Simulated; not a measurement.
# Cr4O4Br4, r2SCAN: a self-consistent calculation at fixed positions

Program: an electronic-structure code (development build), plane waves with its own PAW datasets. The cell matches entry 1534386 of the Crystallography Open Database, at 0.983 times its volume per atom.

## Input

Lengths are in Å, energies in eV and positions fractional. Keys for the starting density, mixing and convergence are left out.

```yaml
crystal:
  lattice:
    - [3.84061732, 0.0, 8.31156117]
    - [0.0, 3.21327341, 0.0]
    - [3.84061732, 0.0, -8.31156117]
  atoms:
    - { symbol: Cr, position: [0.176, 0.25, 0.074], spin: 3.0 }
    - { symbol: Cr, position: [0.676, 0.25, 0.574], spin: 3.0 }
    - { symbol: Cr, position: [0.324, 0.75, 0.426], spin: 3.0 }
    - { symbol: Cr, position: [0.824, 0.75, 0.926], spin: 3.0 }
    - { symbol: O, position: [0.1075, 0.75, 0.1425] }
    - { symbol: O, position: [0.6075, 0.75, 0.6425] }
    - { symbol: O, position: [0.3925, 0.25, 0.3575] }
    - { symbol: O, position: [0.8925, 0.25, 0.8575] }
    - { symbol: Br, position: [0.285, 0.75, 0.965] }
    - { symbol: Br, position: [0.785, 0.75, 0.465] }
    - { symbol: Br, position: [0.215, 0.25, 0.535] }
    - { symbol: Br, position: [0.715, 0.25, 0.035] }
kpoints:
  mp_grid: { grid: [3, 6, 3], shift: [0.5, 0.5, 0.5] }
magnetization:
  spin_polarized: true
scf:
  occupations: { method: methfessel_paxton, width: 0.0104 }
hamiltonian:
  pseudopotentials: { kind: paw }
  xc: r2scan
basis:
  ecutwfc: 500
```

## Result

- Free energy: -26987.1107 eV per cell, -2248.9259 eV per atom (its zero depends on the PAW datasets)
- Energy extrapolated to zero smearing: -26987.1107 eV per cell
- Valence electrons: 108
- k-points at the start of the run: 12
- Spin: collinear
- Total spin moment of the cell: about 12.0 μB

Electrons near each atom are the smooth valence density's integral over a sphere (radii in Å: Cr 1.40, O 0.95, Br 1.40). The spheres may overlap, only waves up to 11 Å⁻¹ are summed, and the values aren't ionic charges. The spin moments are the program's own, from other spheres that don't overlap.

| Atom | Electrons | Spin moment, μB |
|---|---|---|
| Cr 1 | 13.89 | 2.42 |
| Cr 2 | 13.89 | 2.42 |
| Cr 3 | 13.89 | 2.42 |
| Cr 4 | 13.89 | 2.42 |
| O 5 | 5.82 | 0.02 |
| O 6 | 5.82 | 0.02 |
| O 7 | 5.82 | 0.02 |
| O 8 | 5.82 | 0.02 |
| Br 9 | 6.22 | 0.01 |
| Br 10 | 6.22 | 0.01 |
| Br 11 | 6.22 | 0.01 |
| Br 12 | 6.22 | 0.01 |

Long-wave Fourier components of the smooth valence density, as its integral over the cell times exp(-iG·r), in electrons:

| h k l | d, Å | Re | Im |
|---|---|---|---|
| 1 0 -1 | 8.312 | 53.8 | 0.00 |
| 2 0 -2 | 4.156 | 19.8 | 0.00 |
| 0 0 2 | 3.486 | 33.0 | 0.00 |
| 2 0 0 | 3.486 | -33.0 | 0.00 |
| 1 1 -1 | 2.997 | -15.6 | 0.00 |
| 1 -1 -1 | 2.997 | 15.6 | 0.00 |
| 1 0 -3 | 2.821 | 19.3 | 0.00 |
| 3 0 -1 | 2.821 | -19.3 | 0.00 |
| 3 0 -3 | 2.771 | 10.8 | 0.00 |
| 2 1 -2 | 2.542 | -44.6 | 0.00 |
| 2 -1 -2 | 2.542 | 44.6 | 0.00 |
| 1 1 1 | 2.465 | -9.58 | 0.00 |
| 1 -1 1 | 2.465 | 9.58 | 0.00 |
| 0 1 2 | 2.363 | -13.1 | 0.00 |

This state isn't known to be the ground state.
